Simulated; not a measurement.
# Cu2Na2Te2, HSE06: a self-consistent calculation at fixed positions

Program: an electronic-structure code (development build), plane waves with its own PAW datasets. The cell is strained, with displaced atoms. It was generated, and needn't be a real material.

## Input

Lengths are in Å, energies in eV and positions fractional. Keys for the starting density, mixing and convergence are left out.

```yaml
crystal:
  lattice:
    - [4.534892, 0.039229, -0.083705]
    - [0.039229, 4.554818, -0.11018]
    - [-0.135877, -0.178853, 7.33271]
  atoms:
    - { symbol: Cu, position: [0.777958, 0.277952, 0.516749] }
    - { symbol: Cu, position: [0.240892, 0.758657, 0.457981] }
    - { symbol: Na, position: [0.279985, 0.214793, 0.188984] }
    - { symbol: Na, position: [0.766105, 0.765444, 0.810727] }
    - { symbol: Te, position: [0.251361, 0.195693, 0.753192] }
    - { symbol: Te, position: [0.666416, 0.775347, 0.312903] }
kpoints:
  mp_grid: { grid: [2, 2, 2], shift: [0, 0, 0] }
magnetization:
  spin_polarized: false
scf:
  occupations: { method: fermi_dirac, width: 0.0114 }
hamiltonian:
  pseudopotentials: { kind: paw }
  xc: hse06
basis:
  ecutwfc: 420
```

## Result

The hybrid ran on the mesh above. Its free energy and density were then corrected to a 4×4×3 mesh, by adding the change that a PBE run showed between the two meshes.

- Free energy: -30193.0046 eV per cell, -5032.1674 eV per atom (its zero depends on the PAW datasets)
- Valence electrons: 88
- k-points at the start of the run: 8
- Spin: not polarised

Electrons near each atom are the smooth valence density's integral over a sphere (radii in Å: Cu 1.40, Na 1.40, Te 1.40). The spheres may overlap, only waves up to 11 Å⁻¹ are summed, and the values aren't ionic charges.

| Atom | Electrons |
|---|---|
| Cu 1 | 18.29 |
| Cu 2 | 18.58 |
| Na 3 | 8.27 |
| Na 4 | 8.21 |
| Te 5 | 14.14 |
| Te 6 | 14.32 |

Long-wave Fourier components of the smooth valence density, as the integral over the cell of the density times exp(-iG·r), in electrons:

| h k l | d, Å | Re | Im |
|---|---|---|---|
| 0 0 1 | 7.323 | -34.5 | -1.60 |
| 0 1 0 | 4.550 | 6.53 | 0.91 |
| 1 0 0 | 4.532 | -3.16 | -1.85 |
| 0 1 -1 | 3.951 | -11.8 | -5.13 |
| 1 0 -1 | 3.918 | -3.16 | -11.6 |
| 1 0 1 | 3.792 | -0.49 | 2.92 |
| 0 1 1 | 3.784 | 15.7 | -3.39 |
| 0 0 2 | 3.661 | -0.06 | 12.9 |
| 1 1 0 | 3.237 | -3.09 | -11.0 |
| 1 -1 0 | 3.186 | 0.05 | -1.49 |
| 1 1 -1 | 3.029 | -28.7 | 9.69 |
| 1 -1 1 | 2.930 | 36.1 | 3.06 |
| 0 1 -2 | 2.922 | 17.9 | -0.91 |
| 1 -1 -1 | 2.913 | 24.7 | -6.55 |

This state isn't known to be the ground state.
